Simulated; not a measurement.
# Nd2O2, PBE +U: a self-consistent calculation at fixed positions

Program: an electronic-structure code (development build), plane waves with its own PAW datasets. The cell is a known structure type with other elements put in, at an estimated volume. It was generated, and needn't be a real material.

## Input

Lengths are in Å, energies in eV and positions fractional. Keys for the starting density, mixing and convergence are left out.

```yaml
crystal:
  lattice:
    - [5.18988611, 2.59494306, 2.59494306]
    - [2.59494306, 5.18988611, 2.59494306]
    - [2.59494306, 2.59494306, 5.18988611]
  atoms:
    - { symbol: Nd, position: [0.0, 0.0, 0.0], spin: 4.0 }
    - { symbol: Nd, position: [0.5, 0.5, 0.5], spin: -4.0 }
    - { symbol: O, position: [0.25, 0.25, 0.25] }
    - { symbol: O, position: [0.75, 0.75, 0.75] }
kpoints:
  mp_grid: { grid: [6, 6, 6], shift: [0.0, 0.0, 0.0] }
magnetization:
  spin_polarized: true
scf:
  occupations: { method: fermi_dirac }
hamiltonian:
  pseudopotentials: { kind: paw }
  xc: pbe
  hubbard:
    projectors: all-electron-ortho-atomic
    sites: [{ species: Nd, l: f, u_eff: 6.33 }]
basis:
  ecutwfc: 420
```

## Result

- Free energy: -15801.1724 eV per cell, -3950.2931 eV per atom (its zero depends on the PAW datasets)
- Energy extrapolated to zero smearing: -15801.1466 eV per cell
- Valence electrons: 40
- k-points at the start of the run: 112 (the crystal's symmetry wasn't imposed)
- Spin: collinear
- Total spin moment of the cell: about 0.0 μB

Electrons near each atom are the smooth valence density's integral over a sphere (radii in Å: Nd 1.40, O 0.95). The spheres may overlap, only waves up to 11 Å⁻¹ are summed, and the values aren't ionic charges. The spin moments are the program's own, from other spheres that don't overlap.

| Atom | Electrons | Spin moment, μB |
|---|---|---|
| Nd 1 | 11.51 | 3.01 |
| Nd 2 | 11.51 | -3.01 |
| O 3 | 5.60 | 0.00 |
| O 4 | 5.60 | 0.00 |

Long-wave Fourier components of the smooth valence density, as its integral over the cell times exp(-iG·r), in electrons:

| h k l | d, Å | Re | Im |
|---|---|---|---|
| 2 2 2 | 2.996 | 4.05 | 0.00 |
| 0 1 1 | 2.996 | 4.04 | 0.00 |
| 1 0 1 | 2.996 | 4.04 | 0.00 |
| 1 1 0 | 2.996 | 4.04 | 0.00 |
| 1 1 2 | 2.595 | 18.7 | 0.00 |
| 1 2 1 | 2.595 | 18.7 | 0.00 |
| 2 1 1 | 2.595 | 18.7 | 0.00 |
| 2 3 3 | 1.835 | 10.1 | 0.00 |
| 3 2 3 | 1.835 | 10.1 | 0.00 |
| 3 3 2 | 1.835 | 10.1 | 0.00 |
| 0 1 -1 | 1.835 | 10.1 | 0.00 |
| 1 0 -1 | 1.835 | 10.1 | 0.00 |
| 1 -1 0 | 1.835 | 10.1 | 0.00 |
| 3 3 4 | 1.565 | -1.27 | 0.00 |

This state isn't known to be the ground state. An open f shell has many self-consistent states, and a run often ends in a higher one.
